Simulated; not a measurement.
# N8F6Sn2, a composed functional: a self-consistent calculation at fixed positions

Program: an electronic-structure code (development build), plane waves with its own PAW datasets. The cell is disordered. It was generated, and needn't be a real material.

## Input

Lengths are in Å, energies in eV and positions fractional. Keys for the starting density, mixing and convergence are left out.

```yaml
crystal:
  lattice:
    - [5.882341, 0.046238, 0.176697]
    - [-0.723281, 5.107781, -0.01332]
    - [1.373669, 0.889179, 6.26262]
  atoms:
    - { symbol: "N", position: [0.468585, 0.984745, 0.710609] }
    - { symbol: "N", position: [0.456051, 0.396984, 0.621908] }
    - { symbol: F, position: [0.277697, 0.47212, 0.393666] }
    - { symbol: F, position: [0.003395, 0.149092, 0.211099] }
    - { symbol: F, position: [0.102508, 0.86906, 0.377167] }
    - { symbol: F, position: [0.711215, 0.244376, 0.16871] }
    - { symbol: "N", position: [0.202458, 0.916552, 0.042222] }
    - { symbol: "N", position: [0.027921, 0.54373, 0.230677] }
    - { symbol: "N", position: [0.764281, 0.25083, 0.462349] }
    - { symbol: "N", position: [0.217254, 0.678872, 0.651231] }
    - { symbol: Sn, position: [0.498974, 0.568199, 0.990172] }
    - { symbol: Sn, position: [0.976981, 0.077669, 0.754729] }
    - { symbol: "N", position: [0.396758, 0.113487, 0.406111] }
    - { symbol: "N", position: [0.856542, 0.557393, 0.643718] }
    - { symbol: F, position: [0.550228, 0.076139, 0.985072] }
    - { symbol: F, position: [0.824539, 0.814493, 0.141661] }
kpoints:
  mp_grid: { grid: [3, 4, 3], shift: [0.0, 0.5, 0.5] }
magnetization:
  spin_polarized: false
scf:
  occupations: { method: fermi_dirac }
  lower_state_search: "off"
hamiltonian:
  pseudopotentials: { kind: paw }
  xc: { exchange: r2scan, correlation: pbesol }
basis:
  ecutwfc: 500
```

## Result

- Free energy: -19997.2906 eV per cell, -1249.8307 eV per atom (its zero depends on the PAW datasets)
- Energy extrapolated to zero smearing: -19997.1267 eV per cell
- Valence electrons: 110
- k-points at the start of the run: 18
- Spin: not polarised

Electrons near each atom are the smooth valence density's integral over a sphere (radii in Å: N 1.02, F 0.96, Sn 1.40). The spheres may overlap, only waves up to 11 Å⁻¹ are summed, and the values aren't ionic charges.

| Atom | Electrons |
|---|---|
| N 1 | 4.23 |
| N 2 | 4.21 |
| F 3 | 6.59 |
| F 4 | 6.58 |
| F 5 | 6.57 |
| F 6 | 6.61 |
| N 7 | 4.18 |
| N 8 | 4.06 |
| N 9 | 4.15 |
| N 10 | 4.19 |
| Sn 11 | 11.76 |
| Sn 12 | 11.77 |
| N 13 | 4.09 |
| N 14 | 4.24 |
| F 15 | 6.65 |
| F 16 | 6.62 |

Long-wave Fourier components of the smooth valence density, as its integral over the cell times exp(-iG·r), in electrons:

| h k l | d, Å | Re | Im |
|---|---|---|---|
| 0 0 1 | 6.217 | 4.82 | -7.34 |
| 1 0 0 | 5.633 | 3.26 | -0.70 |
| 0 1 0 | 5.062 | 7.82 | -6.05 |
| 1 0 1 | 4.848 | -9.16 | 4.48 |
| 0 1 1 | 4.229 | 3.79 | 7.27 |
| 1 -1 0 | 4.114 | 3.00 | -0.34 |
| 1 0 -1 | 3.721 | -11.3 | 17.8 |
| 0 1 -1 | 3.679 | 7.75 | 2.09 |
| 1 -1 1 | 3.555 | 3.65 | 7.70 |
| 1 1 0 | 3.492 | 21.3 | 6.57 |
| 1 1 1 | 3.449 | 9.75 | -5.19 |
| 1 -1 -1 | 3.318 | 8.57 | 2.30 |
| 0 0 2 | 3.109 | -2.90 | -8.38 |
| 1 0 2 | 3.081 | -12.5 | -6.95 |

This state isn't known to be the ground state.
